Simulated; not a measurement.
# Cu4B2O8, PBE +U: a self-consistent calculation at fixed positions

Program: an electronic-structure code (development build), plane waves with its own PAW datasets. The cell is a known structure type with other elements put in, at an estimated volume. It was generated, and needn't be a real material.

## Input

Lengths are in Å, energies in eV and positions fractional. Keys for the starting density, mixing and convergence are left out.

```yaml
crystal:
  lattice:
    - [0.0, 4.10432959, 4.10432959]
    - [4.10432959, 0.0, 4.10432959]
    - [4.10432959, 4.10432959, 0.0]
  atoms:
    - { symbol: Cu, position: [0.625, 0.625, 0.625], spin: 1.0 }
    - { symbol: Cu, position: [0.125, 0.625, 0.625], spin: 1.0 }
    - { symbol: Cu, position: [0.625, 0.625, 0.125], spin: 1.0 }
    - { symbol: Cu, position: [0.625, 0.125, 0.625], spin: 1.0 }
    - { symbol: B, position: [0.0, 0.0, 0.0] }
    - { symbol: B, position: [0.25, 0.25, 0.25] }
    - { symbol: O, position: [0.3654, 0.3654, 0.3654] }
    - { symbol: O, position: [0.3462, 0.8846, 0.8846] }
    - { symbol: O, position: [0.3654, 0.3654, 0.9038] }
    - { symbol: O, position: [0.8846, 0.3462, 0.8846] }
    - { symbol: O, position: [0.9038, 0.3654, 0.3654] }
    - { symbol: O, position: [0.8846, 0.8846, 0.8846] }
    - { symbol: O, position: [0.3654, 0.9038, 0.3654] }
    - { symbol: O, position: [0.8846, 0.8846, 0.3462] }
kpoints:
  mp_grid: { grid: [4, 4, 4], shift: [0.0, 0.0, 0.0] }
magnetization:
  spin_polarized: true
scf:
  occupations: { method: fermi_dirac, width: 0.0363 }
hamiltonian:
  pseudopotentials: { kind: paw }
  xc: pbe
  hubbard:
    projectors: all-electron-ortho-atomic
    sites: [{ species: Cu, l: d, u_eff: 6.4 }]
total_charge: -2
basis:
  ecutwfc: 420
```

## Result

- Free energy: -31321.3347 eV per cell, -2237.2382 eV per atom (its zero depends on the PAW datasets)
- Energy extrapolated to zero smearing: -31321.3313 eV per cell
- Valence electrons: 132
- k-points at the start of the run: 36 (the crystal's symmetry wasn't imposed)
- Spin: collinear
- Total spin moment of the cell: about 4.0 μB

Electrons near each atom are the smooth valence density's integral over a sphere (radii in Å: Cu 1.40, B 1.15, O 0.95). The spheres may overlap, only waves up to 11 Å⁻¹ are summed, and the values aren't ionic charges. The spin moments are the program's own, from other spheres that don't overlap.

| Atom | Electrons | Spin moment, μB |
|---|---|---|
| Cu 1 | 18.71 | 0.50 |
| Cu 2 | 18.71 | 0.50 |
| Cu 3 | 18.71 | 0.50 |
| Cu 4 | 18.71 | 0.50 |
| B 5 | 3.35 | 0.00 |
| B 6 | 3.35 | 0.00 |
| O 7 | 5.68 | 0.21 |
| O 8 | 5.68 | 0.21 |
| O 9 | 5.68 | 0.21 |
| O 10 | 5.68 | 0.21 |
| O 11 | 5.68 | 0.21 |
| O 12 | 5.68 | 0.21 |
| O 13 | 5.68 | 0.21 |
| O 14 | 5.68 | 0.21 |

Long-wave Fourier components of the smooth valence density, as its integral over the cell times exp(-iG·r), in electrons:

| h k l | d, Å | Re | Im |
|---|---|---|---|
| 0 0 1 | 4.739 | -19.0 | 19.0 |
| 0 1 0 | 4.739 | -19.0 | 19.0 |
| 1 0 0 | 4.739 | -19.0 | 19.0 |
| 1 1 1 | 4.739 | -19.0 | -19.0 |
| 0 1 -1 | 2.902 | 2.46 | 0.00 |
| 1 0 -1 | 2.902 | 2.46 | 0.00 |
| 1 1 2 | 2.902 | 2.46 | 0.00 |
| 1 2 1 | 2.902 | 2.46 | 0.00 |
| 1 -1 0 | 2.902 | 2.46 | 0.00 |
| 2 1 1 | 2.902 | 2.46 | 0.00 |
| 0 1 2 | 2.475 | 20.1 | 20.1 |
| 0 2 1 | 2.475 | 20.1 | 20.1 |
| 1 0 2 | 2.475 | 20.0 | 20.0 |
| 1 1 -1 | 2.475 | 20.1 | -20.1 |

This state isn't known to be the ground state.
